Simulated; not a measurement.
# ONH2, a composed functional: a self-consistent calculation at fixed positions

Program: an electronic-structure code (development build), plane waves with its own PAW datasets. The system is an isolated atom, molecule or cluster in a periodic box.

## Input

Lengths are in Å, energies in eV and positions fractional. Keys for the starting density, mixing and convergence are left out.

```yaml
crystal:
  lattice:
    - [12.281338, 0.0, 0.0]
    - [0.0, 10.600859, 0.0]
    - [0.0, 0.0, 11.36522]
  atoms:
    - { symbol: O, position: [0.538255578, 0.457602768, 0.519733098], spin: 0.0 }
    - { symbol: "N", position: [0.458428786, 0.542397232, 0.498884452], spin: 1.0 }
    - { symbol: H, position: [0.592469637, 0.499898795, 0.563484697], spin: 0.0 }
    - { symbol: H, position: [0.407530363, 0.500475999, 0.436515303], spin: 0.0 }
kpoints:
  mp_grid: { grid: [1, 1, 1], shift: [0.0, 0.0, 0.0] }
magnetization:
  spin_polarized: true
scf:
  occupations: { method: fermi_dirac }
hamiltonian:
  pseudopotentials: { kind: paw }
  xc: { exchange: { rpbe: 0.5, b88: 0.5 }, correlation: pbe }
basis:
  ecutwfc: 420
```

## Result

- Free energy: -983.2820 eV per cell, -245.8205 eV per atom (its zero depends on the PAW datasets)
- Energy extrapolated to zero smearing: -983.2820 eV per cell
- Valence electrons: 13
- k-points at the start of the run: 1
- Spin: collinear
- Total spin moment of the cell: about 1.0 μB

Electrons near each atom are the smooth valence density's integral over a sphere (radii in Å: O 0.95, N 1.02, H 0.66). The spheres may overlap, only waves up to 11 Å⁻¹ are summed, and the values aren't ionic charges. The spin moments are the program's own, from other spheres that don't overlap.

| Atom | Electrons | Spin moment, μB |
|---|---|---|
| O 1 | 6.01 | 0.08 |
| N 2 | 5.20 | 0.22 |
| H 3 | 1.12 | 0.00 |
| H 4 | 0.93 | 0.00 |

Long-wave Fourier components of the smooth valence density, as its integral over the cell times exp(-iG·r), in electrons:

| h k l | d, Å | Re | Im |
|---|---|---|---|
| 1 0 0 | 12.281 | -12.1 | 0.07 |
| 0 0 1 | 11.365 | -12.5 | 0.69 |
| 0 1 0 | 10.601 | -12.1 | -0.22 |
| 1 0 1 | 8.341 | 11.2 | -0.73 |
| 1 0 -1 | 8.341 | 12.0 | 0.59 |
| 1 1 0 | 8.025 | 12.0 | 0.15 |
| 1 -1 0 | 8.025 | 10.5 | -0.30 |
| 0 1 1 | 7.752 | 11.8 | -0.42 |
| 0 1 -1 | 7.752 | 11.4 | 0.86 |
| 1 1 1 | 6.555 | -11.3 | 0.53 |
| 1 1 -1 | 6.555 | -11.8 | -0.80 |
| 1 -1 1 | 6.555 | -9.47 | 0.86 |
| 1 -1 -1 | 6.555 | -10.7 | -0.26 |
| 2 0 0 | 6.141 | 9.69 | -0.21 |

This state isn't known to be the ground state.
